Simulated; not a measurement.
# Cu2S4ZnSn, PBE with spin-orbit coupling: a self-consistent calculation at fixed positions

Program: an electronic-structure code (development build), plane waves with its own PAW datasets. The cell is a crystal's, with a point defect. It was generated, and needn't be a real material.

## Input

Lengths are in Å, energies in eV and positions fractional. Keys for the starting density, mixing and convergence are left out.

```yaml
crystal:
  lattice:
    - [0.184143, 5.431873, 0.23608]
    - [5.632772, 0.184143, 0.05302]
    - [2.855529, 2.572337, -5.538505]
  atoms:
    - { symbol: Cu, position: [0.959899, 0.010091, 0.999675], spin: 1, spin_axis: [0.42358, 0.38158, -0.82157] }
    - { symbol: S, position: [0.737032, 0.24906, 0.528879] }
    - { symbol: Zn, position: [0.272468, 0.731667, 0.500341] }
    - { symbol: Sn, position: [0.485261, 0.496549, 0.026565] }
    - { symbol: S, position: [0.351774, 0.889549, 0.736751] }
    - { symbol: Cu, position: [0.185918, 0.108751, 0.262955], spin: 1, spin_axis: [0.42358, 0.38158, -0.82157] }
    - { symbol: S, position: [0.929577, 0.39834, 0.764265] }
    - { symbol: S, position: [0.635295, 0.61094, 0.277618] }
kpoints:
  mp_grid: { grid: [4, 4, 3], shift: [0.0, 0.5, 0.5] }
magnetization:
  noncollinear: true
  spin_orbit: true
scf:
  occupations: { method: fermi_dirac }
hamiltonian:
  pseudopotentials: { kind: paw_fr }
  xc: pbe
total_charge: -2
basis:
  ecutwfc: 420
```

## Result

- Free energy: -26187.5695 eV per cell, -3273.4462 eV per atom (its zero depends on the PAW datasets)
- Energy extrapolated to zero smearing: -26187.5151 eV per cell
- Valence electrons: 90
- k-points at the start of the run: 48
- Spin: spinor wavefunctions, with every site's spin moment under 0.01 μB

Electrons near each atom are the smooth valence density's integral over a sphere (radii in Å: Cu 1.40, S 1.32, Zn 1.40, Sn 1.40). The spheres may overlap, only waves up to 11 Å⁻¹ are summed, and the values aren't ionic charges.

| Atom | Electrons |
|---|---|
| Cu 1 | 18.64 |
| S 2 | 5.35 |
| Zn 3 | 11.77 |
| Sn 4 | 12.47 |
| S 5 | 5.46 |
| Cu 6 | 18.71 |
| S 7 | 5.55 |
| S 8 | 5.56 |

Long-wave Fourier components of the smooth valence density, as its integral over the cell times exp(-iG·r), in electrons:

| h k l | d, Å | Re | Im |
|---|---|---|---|
| 0 0 1 | 5.667 | 11.4 | -13.6 |
| 0 1 0 | 5.066 | 14.6 | -3.33 |
| 1 0 0 | 5.049 | 8.86 | -16.7 |
| 0 1 1 | 5.008 | -1.31 | -15.5 |
| 1 0 1 | 4.730 | -3.72 | 9.44 |
| 1 1 1 | 4.032 | 0.52 | 7.96 |
| 1 -1 0 | 3.777 | 22.5 | -0.47 |
| 1 1 0 | 3.405 | 30.6 | -19.9 |
| 1 0 -1 | 3.227 | 19.0 | 11.3 |
| 1 -1 -1 | 3.216 | 39.6 | 27.8 |
| 1 1 2 | 3.178 | 42.9 | 21.3 |
| 0 1 -1 | 3.157 | 13.7 | 1.30 |
| 0 1 2 | 3.115 | -2.94 | 15.4 |
| 1 -1 1 | 3.074 | 24.5 | -18.9 |

This state isn't known to be the ground state.
